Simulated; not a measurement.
# Sb4Cu2Pr2, PBE: a self-consistent calculation at fixed positions

Program: an electronic-structure code (development build), plane waves with its own PAW datasets. The cell is strained, with displaced atoms. It was generated, and needn't be a real material.

## Input

Lengths are in Å, energies in eV and positions fractional. Keys for the starting density, mixing and convergence are left out.

```yaml
crystal:
  lattice:
    - [4.299065, -0.06867, 0.153773]
    - [-0.06867, 4.377015, -0.046901]
    - [0.363004, -0.110717, 10.196629]
  atoms:
    - { symbol: Sb, position: [0.237745, 0.245493, 0.642229] }
    - { symbol: Sb, position: [0.730516, 0.709811, 0.348936] }
    - { symbol: Cu, position: [0.78057, 0.20314, 0.997664] }
    - { symbol: Cu, position: [0.283644, 0.757561, 0.006938] }
    - { symbol: Pr, position: [0.213076, 0.251918, 0.266916] }
    - { symbol: Pr, position: [0.745155, 0.81908, 0.737891] }
    - { symbol: Sb, position: [0.720056, 0.217552, 0.501447] }
    - { symbol: Sb, position: [0.261081, 0.753931, 0.490788] }
kpoints:
  mp_grid: { grid: [4, 4, 2], shift: [0.5, 0.0, 0.0] }
magnetization:
  spin_polarized: false
scf:
  occupations: { method: fermi_dirac }
  lower_state_search: "off"
hamiltonian:
  pseudopotentials: { kind: paw }
  xc: pbe
basis:
  ecutwfc: 420
```

## Result

- Free energy: -53047.8835 eV per cell, -6630.9854 eV per atom (its zero depends on the PAW datasets)
- Energy extrapolated to zero smearing: -53047.4476 eV per cell
- Valence electrons: 124
- k-points at the start of the run: 16
- Spin: not polarised

Electrons near each atom are the smooth valence density's integral over a sphere (radii in Å: Sb 1.40, Cu 1.40, Pr 1.40). The spheres may overlap, only waves up to 11 Å⁻¹ are summed, and the values aren't ionic charges.

| Atom | Electrons |
|---|---|
| Sb 1 | 13.63 |
| Sb 2 | 13.63 |
| Cu 3 | 18.07 |
| Cu 4 | 18.06 |
| Pr 5 | 10.54 |
| Pr 6 | 10.55 |
| Sb 7 | 13.75 |
| Sb 8 | 13.76 |

Long-wave Fourier components of the smooth valence density, as its integral over the cell times exp(-iG·r), in electrons:

| h k l | d, Å | Re | Im |
|---|---|---|---|
| 0 0 1 | 10.176 | -10.6 | -1.68 |
| 0 0 2 | 5.088 | 33.6 | 0.39 |
| 0 1 0 | 4.375 | 9.16 | -0.23 |
| 1 0 0 | 4.289 | -2.02 | 0.05 |
| 1 0 1 | 4.057 | 2.72 | 0.88 |
| 0 1 -1 | 4.048 | 0.27 | -4.52 |
| 0 1 1 | 3.990 | 8.05 | 7.35 |
| 1 0 -1 | 3.856 | 1.97 | 0.96 |
| 1 0 2 | 3.400 | -20.4 | -2.41 |
| 0 0 3 | 3.392 | 33.1 | -1.38 |
| 0 1 -2 | 3.350 | 20.8 | 3.35 |
| 0 1 2 | 3.285 | -9.62 | -2.66 |
| 1 0 -2 | 3.171 | 12.2 | -0.08 |
| 1 -1 0 | 3.111 | -16.8 | 13.2 |

This state isn't known to be the ground state.
